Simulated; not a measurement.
# Mo2Ga2, PBE: a self-consistent calculation at fixed positions

Program: an electronic-structure code (development build), plane waves with its own PAW datasets. The cell is a known structure type with other elements put in, at an estimated volume. It was generated, and needn't be a real material.

## Input

Lengths are in Å, energies in eV and positions fractional. Keys for the starting density, mixing and convergence are left out.

```yaml
crystal:
  lattice:
    - [3.24712104, 0.0, 3.21488203]
    - [-1.62356052, 2.81208962, 0.0]
    - [3.24712104, 0.0, -3.21488203]
  atoms:
    - { symbol: Mo, position: [0.0, 0.0, 0.0], spin: 2, spin_axis: [0.71063, 0.0, -0.70357] }
    - { symbol: Mo, position: [0.5, 0.0, 0.5], spin: 2, spin_axis: [0.71063, 0.0, -0.70357] }
    - { symbol: Ga, position: [0.41665, 0.6667, 0.91665] }
    - { symbol: Ga, position: [0.91665, 0.6667, 0.41665] }
kpoints:
  mp_grid: { grid: [4, 6, 4], shift: [0.0, 0.5, 0.0] }
magnetization:
  noncollinear: true
  spin_orbit: false
scf:
  occupations: { method: cold, width: 0.1848 }
hamiltonian:
  pseudopotentials: { kind: paw }
  xc: pbe
basis:
  ecutwfc: 420
```

## Result

- Free energy: -17475.5241 eV per cell, -4368.8810 eV per atom (its zero depends on the PAW datasets)
- Energy extrapolated to zero smearing: -17475.5273 eV per cell
- Valence electrons: 54
- k-points at the start of the run: 30
- Spin: spinor wavefunctions, with every site's spin moment under 0.01 μB

Electrons near each atom are the smooth valence density's integral over a sphere (radii in Å: Mo 1.40, Ga 1.40). The spheres may overlap, only waves up to 11 Å⁻¹ are summed, and the values aren't ionic charges.

| Atom | Electrons |
|---|---|
| Mo 1 | 12.92 |
| Mo 2 | 12.92 |
| Ga 3 | 12.90 |
| Ga 4 | 12.90 |

Long-wave Fourier components of the smooth valence density, as its integral over the cell times exp(-iG·r), in electrons:

| h k l | d, Å | Re | Im |
|---|---|---|---|
| 1 0 -1 | 3.215 | -2.45 | 0.00 |
| 0 1 0 | 2.812 | 5.66 | 15.2 |
| 1 0 1 | 2.812 | 5.66 | -15.2 |
| 1 -1 1 | 2.812 | 5.65 | 15.2 |
| 1 1 -1 | 2.117 | 16.7 | -12.5 |
| 1 -1 -1 | 2.117 | 16.7 | 12.5 |
| 0 0 2 | 2.117 | 16.7 | 12.5 |
| 0 1 -2 | 2.117 | 16.7 | 12.5 |
| 2 0 0 | 2.117 | 16.7 | 12.5 |
| 2 -1 0 | 2.117 | 16.7 | -12.5 |
| 1 1 1 | 1.624 | 17.2 | 0.00 |
| 1 -2 1 | 1.624 | 17.2 | 0.01 |
| 2 -1 2 | 1.624 | 17.2 | 0.01 |
| 2 0 -2 | 1.607 | 16.7 | 0.00 |

This state isn't known to be the ground state.
